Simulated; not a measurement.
# Pt5Sr, r2SCAN: a self-consistent calculation at fixed positions

Program: an electronic-structure code (development build), plane waves with its own PAW datasets. The cell is a known structure type with other elements put in, then strained and with its atoms displaced. It was generated, and needn't be a real material.

## Input

Lengths are in Å, energies in eV and positions fractional. Keys for the starting density, mixing and convergence are left out.

```yaml
crystal:
  lattice:
    - [5.394174, 0.014452, 0.027561]
    - [-2.684571, 4.657628, 0.004247]
    - [0.022286, 0.016832, 4.304229]
  atoms:
    - { symbol: Pt, position: [0.561439, 0.037798, 0.519187] }
    - { symbol: Pt, position: [0.549658, 0.513871, 0.506043] }
    - { symbol: Pt, position: [0.009859, 0.532812, 0.451983] }
    - { symbol: Pt, position: [0.349432, 0.687412, 0.981657] }
    - { symbol: Pt, position: [0.646885, 0.326067, 0.936411] }
    - { symbol: Sr, position: [0.027862, 0.003257, 0.97871] }
kpoints:
  mp_grid: { grid: [4, 4, 4], shift: [0.0, 0.0, 0.0] }
magnetization:
  spin_polarized: false
scf:
  occupations: { method: fermi_dirac }
  lower_state_search: "off"
hamiltonian:
  pseudopotentials: { kind: paw }
  xc: r2scan
basis:
  ecutwfc: 500
```

## Result

- Free energy: -66240.1340 eV per cell, -11040.0223 eV per atom (its zero depends on the PAW datasets)
- Energy extrapolated to zero smearing: -66240.0698 eV per cell
- Valence electrons: 100
- k-points at the start of the run: 36
- Spin: not polarised

Electrons near each atom are the smooth valence density's integral over a sphere (radii in Å: Pt 1.40, Sr 1.40). The spheres may overlap, only waves up to 11 Å⁻¹ are summed, and the values aren't ionic charges.

| Atom | Electrons |
|---|---|
| Pt 1 | 17.41 |
| Pt 2 | 17.41 |
| Pt 3 | 17.23 |
| Pt 4 | 17.15 |
| Pt 5 | 17.56 |
| Sr 6 | 8.13 |

Long-wave Fourier components of the smooth valence density, as its integral over the cell times exp(-iG·r), in electrons:

| h k l | d, Å | Re | Im |
|---|---|---|---|
| 1 0 0 | 4.680 | -23.1 | 7.56 |
| 0 1 0 | 4.665 | -19.8 | 1.23 |
| 1 -1 0 | 4.659 | -21.5 | -4.94 |
| 0 0 1 | 4.304 | -7.79 | 5.97 |
| 1 0 1 | 3.188 | -0.99 | -16.8 |
| 0 1 1 | 3.175 | 10.4 | 2.84 |
| 1 -1 1 | 3.169 | 7.59 | 2.32 |
| 1 -1 -1 | 3.154 | 2.75 | 1.39 |
| 0 1 -1 | 3.151 | 2.92 | -1.81 |
| 1 0 -1 | 3.148 | 5.45 | -0.89 |
| 1 1 0 | 2.700 | 14.5 | 3.20 |
| 2 -1 0 | 2.697 | 13.1 | -0.72 |
| 1 -2 0 | 2.688 | 12.9 | 5.13 |
| 2 0 0 | 2.340 | 18.7 | -12.6 |

This state isn't known to be the ground state.
